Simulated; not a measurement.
# IrLa2In8, PBE with spin-orbit coupling: a self-consistent calculation at fixed positions

Program: an electronic-structure code (development build), plane waves with its own PAW datasets. The cell is strained, with displaced atoms. It was generated, and needn't be a real material.

## Input

Lengths are in Å, energies in eV and positions fractional. Keys for the starting density, mixing and convergence are left out.

```yaml
crystal:
  lattice:
    - [4.638234, -0.039419, -0.067554]
    - [-0.039419, 4.629779, -0.017349]
    - [-0.176736, -0.045388, 12.299258]
  atoms:
    - { symbol: Ir, position: [0.987239, 0.98361, 0.508145] }
    - { symbol: La, position: [0.009926, 0.983446, 0.800162] }
    - { symbol: La, position: [0.005788, 0.991073, 0.192188] }
    - { symbol: In, position: [0.484723, 0.030341, 0.994583] }
    - { symbol: In, position: [0.998763, 0.455369, 0.005198] }
    - { symbol: In, position: [0.026571, 0.52257, 0.617539] }
    - { symbol: In, position: [0.509869, 0.011753, 0.61231] }
    - { symbol: In, position: [0.013931, 0.492584, 0.386353] }
    - { symbol: In, position: [0.485538, 0.979757, 0.38677] }
    - { symbol: In, position: [0.540655, 0.496201, 0.816067] }
    - { symbol: In, position: [0.537622, 0.484968, 0.196312] }
kpoints:
  mp_grid: { grid: [4, 4, 2], shift: [0.5, 0.5, 0.0] }
magnetization:
  noncollinear: true
  spin_orbit: true
scf:
  occupations: { method: gaussian, width: 0.0333 }
hamiltonian:
  pseudopotentials: { kind: paw_fr }
  xc: pbe
basis:
  ecutwfc: 420
```

## Result

- Free energy: -69279.8462 eV per cell, -6298.1678 eV per atom (its zero depends on the PAW datasets)
- Energy extrapolated to zero smearing: -69279.8443 eV per cell
- Valence electrons: 143
- k-points at the start of the run: 16
- Spin: spinor wavefunctions, with every site's spin moment under 0.01 μB

Electrons near each atom are the smooth valence density's integral over a sphere (radii in Å: Ir 1.40, La 1.40, In 1.40). The spheres may overlap, only waves up to 11 Å⁻¹ are summed, and the values aren't ionic charges.

| Atom | Electrons |
|---|---|
| Ir 1 | 16.14 |
| La 2 | 8.32 |
| La 3 | 8.31 |
| In 4 | 11.50 |
| In 5 | 11.50 |
| In 6 | 11.65 |
| In 7 | 11.65 |
| In 8 | 11.57 |
| In 9 | 11.58 |
| In 10 | 11.51 |
| In 11 | 11.50 |

Long-wave Fourier components of the smooth valence density, as its integral over the cell times exp(-iG·r), in electrons:

| h k l | d, Å | Re | Im |
|---|---|---|---|
| 0 0 1 | 12.295 | -13.1 | 0.85 |
| 0 0 2 | 6.148 | 13.8 | -0.91 |
| 1 0 0 | 4.636 | 7.76 | 1.60 |
| 0 1 0 | 4.629 | 7.42 | -1.89 |
| 1 0 -1 | 4.380 | -15.0 | 1.08 |
| 0 1 -1 | 4.343 | -14.9 | -8.52 |
| 0 1 1 | 4.321 | -16.9 | -5.50 |
| 1 0 1 | 4.297 | -15.7 | 2.24 |
| 0 0 3 | 4.098 | -0.44 | 2.88 |
| 1 0 -2 | 3.754 | 14.9 | 0.94 |
| 0 1 -2 | 3.712 | 17.7 | -1.08 |
| 0 1 2 | 3.684 | 16.6 | -4.23 |
| 1 0 2 | 3.651 | 15.8 | -6.49 |
| 1 -1 0 | 3.304 | -12.8 | -4.96 |

This state isn't known to be the ground state.
